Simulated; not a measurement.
# Cl4N4Zr4, a composed functional: a self-consistent calculation at fixed positions

Program: an electronic-structure code (development build), plane waves with its own PAW datasets. The cell is a slab in vacuum. It was generated, and needn't be a real material.

## Input

Lengths are in Å, energies in eV and positions fractional. Keys for the starting density, mixing and convergence are left out.

```yaml
crystal:
  lattice:
    - [3.589597, 0.0, 0.0]
    - [1.794759, -3.10322, 0.0]
    - [0.0, 0.0, 29.850371]
  atoms:
    - { symbol: Cl, position: [0.175011, 0.203003, 0.206986] }
    - { symbol: Cl, position: [0.769628, 0.909348, 0.509326] }
    - { symbol: Cl, position: [0.518602, 0.611055, 0.106798] }
    - { symbol: Cl, position: [0.175103, 0.133945, 0.418059] }
    - { symbol: "N", position: [0.212868, 0.149923, 0.026352] }
    - { symbol: "N", position: [0.849149, 0.758173, 0.336716] }
    - { symbol: "N", position: [0.451003, 0.566345, 0.27374] }
    - { symbol: "N", position: [0.180936, 0.096236, 0.578621] }
    - { symbol: Zr, position: [0.78939, 0.87091, 0.257714] }
    - { symbol: Zr, position: [0.506893, 0.500036, 0.568355] }
    - { symbol: Zr, position: [0.850679, 0.805567, 0.03721] }
    - { symbol: Zr, position: [0.535886, 0.473374, 0.346799] }
kpoints:
  mp_grid: { grid: [6, 6, 1], shift: [0.0, 0.5, 0.0] }
magnetization:
  spin_polarized: false
scf:
  occupations: { method: fermi_dirac, width: 0.138 }
  lower_state_search: "off"
hamiltonian:
  pseudopotentials: { kind: paw }
  xc:
    exchange: { pbe: { weight: 1.0, kappa: 0.517, mu: 0.2486 } }
    correlation: { pbe: { weight: 1.0, beta: 0.0386 } }
basis:
  ecutwfc: 420
```

## Result

- Free energy: -22717.8930 eV per cell, -1893.1578 eV per atom (its zero depends on the PAW datasets)
- Energy extrapolated to zero smearing: -22717.8756 eV per cell
- Valence electrons: 96
- k-points at the start of the run: 18
- Spin: not polarised

Electrons near each atom are the smooth valence density's integral over a sphere (radii in Å: Cl 1.28, N 1.02, Zr 1.40). The spheres may overlap, only waves up to 11 Å⁻¹ are summed, and the values aren't ionic charges.

| Atom | Electrons |
|---|---|
| Cl 1 | 6.37 |
| Cl 2 | 6.25 |
| Cl 3 | 6.17 |
| Cl 4 | 6.15 |
| N 5 | 4.97 |
| N 6 | 5.10 |
| N 7 | 5.08 |
| N 8 | 5.03 |
| Zr 9 | 10.38 |
| Zr 10 | 10.39 |
| Zr 11 | 10.19 |
| Zr 12 | 10.43 |

Long-wave Fourier components of the smooth valence density, as the integral over the cell of the density times exp(-iG·r), in electrons:

| h k l | d, Å | Re | Im |
|---|---|---|---|
| 0 0 1 | 29.850 | -15.1 | -41.1 |
| 0 0 2 | 14.925 | 8.75 | -7.01 |
| 0 0 3 | 9.950 | 14.1 | 11.3 |
| 0 0 4 | 7.463 | 10.4 | -34.4 |
| 0 0 5 | 5.970 | 6.72 | -1.78 |
| 0 0 6 | 4.975 | -10.7 | -19.5 |
| 0 0 7 | 4.264 | 4.98 | -1.61 |
| 0 0 8 | 3.731 | -1.29 | 0.08 |
| 0 0 9 | 3.317 | 8.29 | -19.5 |
| 1 0 0 | 3.107 | -5.81 | 4.89 |
| 1 1 0 | 3.107 | 0.18 | -0.32 |
| 0 1 0 | 3.103 | 0.08 | 7.23 |
| 1 0 1 | 3.091 | 12.6 | 2.22 |
| 1 0 -1 | 3.091 | 1.04 | -2.10 |

This state isn't known to be the ground state.
